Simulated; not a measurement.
# Gd4Rh4, PBE: a self-consistent calculation at fixed positions

Program: an electronic-structure code (development build), plane waves with its own PAW datasets. The cell is strained, with displaced atoms. It was generated, and needn't be a real material.

## Input

Lengths are in Å, energies in eV and positions fractional. Keys for the starting density, mixing and convergence are left out.

```yaml
crystal:
  lattice:
    - [3.487643, 3.444145, -3.314936]
    - [-3.319722, 3.303934, 3.342646]
    - [3.407087, 0.097816, 3.332195]
  atoms:
    - { symbol: Gd, position: [0.981446, 0.991145, 0.972005] }
    - { symbol: Gd, position: [0.495666, 0.515219, 0.025709] }
    - { symbol: Gd, position: [0.745879, 0.258517, 0.525575] }
    - { symbol: Gd, position: [0.216281, 0.741804, 0.484744] }
    - { symbol: Rh, position: [0.262103, 0.272795, 0.497897] }
    - { symbol: Rh, position: [0.73427, 0.769258, 0.495534] }
    - { symbol: Rh, position: [0.501805, 0.019844, 0.992313] }
    - { symbol: Rh, position: [0.00244, 0.513309, 0.991951] }
kpoints:
  mp_grid: { grid: [3, 4, 4], shift: [0.5, 0.0, 0.0] }
magnetization:
  spin_polarized: false
scf:
  occupations: { method: fermi_dirac }
  lower_state_search: "off"
hamiltonian:
  pseudopotentials: { kind: paw }
  xc: pbe
basis:
  ecutwfc: 420
```

## Result

- Free energy: -62917.5158 eV per cell, -7864.6895 eV per atom (its zero depends on the PAW datasets)
- Energy extrapolated to zero smearing: -62916.0315 eV per cell
- Valence electrons: 140
- k-points at the start of the run: 26
- Spin: not polarised

Electrons near each atom are the smooth valence density's integral over a sphere (radii in Å: Gd 1.40, Rh 1.40). The spheres may overlap, only waves up to 11 Å⁻¹ are summed, and the values aren't ionic charges.

| Atom | Electrons |
|---|---|
| Gd 1 | 16.08 |
| Gd 2 | 16.10 |
| Gd 3 | 16.10 |
| Gd 4 | 16.09 |
| Rh 5 | 16.28 |
| Rh 6 | 16.31 |
| Rh 7 | 16.27 |
| Rh 8 | 16.32 |

Long-wave Fourier components of the smooth valence density, as its integral over the cell times exp(-iG·r), in electrons:

| h k l | d, Å | Re | Im |
|---|---|---|---|
| 1 0 0 | 5.577 | 0.09 | 1.59 |
| 0 1 0 | 5.428 | -1.91 | 1.70 |
| 0 0 1 | 4.762 | -0.18 | 1.93 |
| 1 -1 0 | 4.758 | -0.15 | 0.68 |
| 1 0 1 | 3.707 | -3.47 | 4.81 |
| 0 1 1 | 3.616 | 4.86 | 5.17 |
| 0 1 -1 | 3.544 | -1.86 | -2.76 |
| 1 0 -1 | 3.542 | 2.96 | -2.92 |
| 1 -1 1 | 3.402 | -0.89 | -2.90 |
| 1 1 0 | 3.371 | -0.92 | 9.53 |
| 1 -1 -1 | 3.330 | -1.42 | 1.57 |
| 2 -1 0 | 2.903 | -6.08 | -0.40 |
| 1 -2 0 | 2.839 | 1.92 | -2.58 |
| 1 1 1 | 2.805 | -0.21 | -1.14 |

This state isn't known to be the ground state.
